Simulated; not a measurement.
# Ba4Bi4Zn2, PBEsol: a self-consistent calculation at fixed positions

Program: an electronic-structure code (development build), plane waves with its own PAW datasets. The cell is strained, with displaced atoms. It was generated, and needn't be a real material.

## Input

Lengths are in Å, energies in eV and positions fractional. Keys for the starting density, mixing and convergence are left out.

```yaml
crystal:
  lattice:
    - [0.035171, 0.039557, 7.067285]
    - [7.377272, -3.632006, 3.548866]
    - [7.383861, 3.714177, -3.477796]
  atoms:
    - { symbol: Ba, position: [0.31065, 0.048446, 0.684991] }
    - { symbol: Ba, position: [0.721136, 0.954091, 0.33004] }
    - { symbol: Ba, position: [0.166933, 0.698638, 0.056926] }
    - { symbol: Ba, position: [0.728635, 0.369026, 0.932693] }
    - { symbol: Bi, position: [0.333476, 0.804813, 0.421418] }
    - { symbol: Bi, position: [0.694214, 0.183687, 0.589901] }
    - { symbol: Bi, position: [0.173207, 0.4148, 0.819652] }
    - { symbol: Bi, position: [0.790732, 0.628616, 0.1732] }
    - { symbol: Zn, position: [0.251541, 0.460741, 0.497864] }
    - { symbol: Zn, position: [0.771624, 0.518012, 0.475583] }
kpoints:
  mp_grid: { grid: [4, 3, 3], shift: [0.0, 0.5, 0.0] }
magnetization:
  spin_polarized: false
scf:
  occupations: { method: fermi_dirac }
  lower_state_search: "off"
hamiltonian:
  pseudopotentials: { kind: paw }
  xc: pbesol
basis:
  ecutwfc: 420
```

## Result

- Free energy: -78986.9502 eV per cell, -7898.6950 eV per atom (its zero depends on the PAW datasets)
- Energy extrapolated to zero smearing: -78986.9290 eV per cell
- Valence electrons: 124
- k-points at the start of the run: 19
- Spin: not polarised

Electrons near each atom are the smooth valence density's integral over a sphere (radii in Å: Ba 1.40, Bi 1.40, Zn 1.40). The spheres may overlap, only waves up to 11 Å⁻¹ are summed, and the values aren't ionic charges.

| Atom | Electrons |
|---|---|
| Ba 1 | 7.35 |
| Ba 2 | 7.35 |
| Ba 3 | 7.35 |
| Ba 4 | 7.33 |
| Bi 5 | 12.93 |
| Bi 6 | 12.97 |
| Bi 7 | 12.94 |
| Bi 8 | 13.06 |
| Zn 9 | 11.20 |
| Zn 10 | 11.20 |

Long-wave Fourier components of the smooth valence density, as its integral over the cell times exp(-iG·r), in electrons:

| h k l | d, Å | Re | Im |
|---|---|---|---|
| 0 1 1 | 7.380 | 26.8 | 3.16 |
| 0 0 1 | 6.634 | -25.4 | 0.04 |
| 0 1 0 | 6.575 | -25.1 | 3.22 |
| 1 1 0 | 6.398 | -6.95 | 1.87 |
| 1 0 -1 | 6.350 | -2.10 | 0.77 |
| 1 0 0 | 5.134 | -1.45 | 2.86 |
| 1 1 -1 | 5.078 | 1.77 | 0.30 |
| 1 1 1 | 4.244 | -14.0 | 1.88 |
| 1 -1 -1 | 4.186 | 18.0 | -1.49 |
| 1 0 -2 | 4.185 | -18.9 | 0.33 |
| 1 2 0 | 4.182 | 29.9 | -1.14 |
| 0 1 2 | 4.116 | -17.6 | -5.42 |
| 0 2 1 | 4.074 | -19.4 | 3.70 |
| 1 2 1 | 4.056 | -11.5 | -2.26 |

This state isn't known to be the ground state.
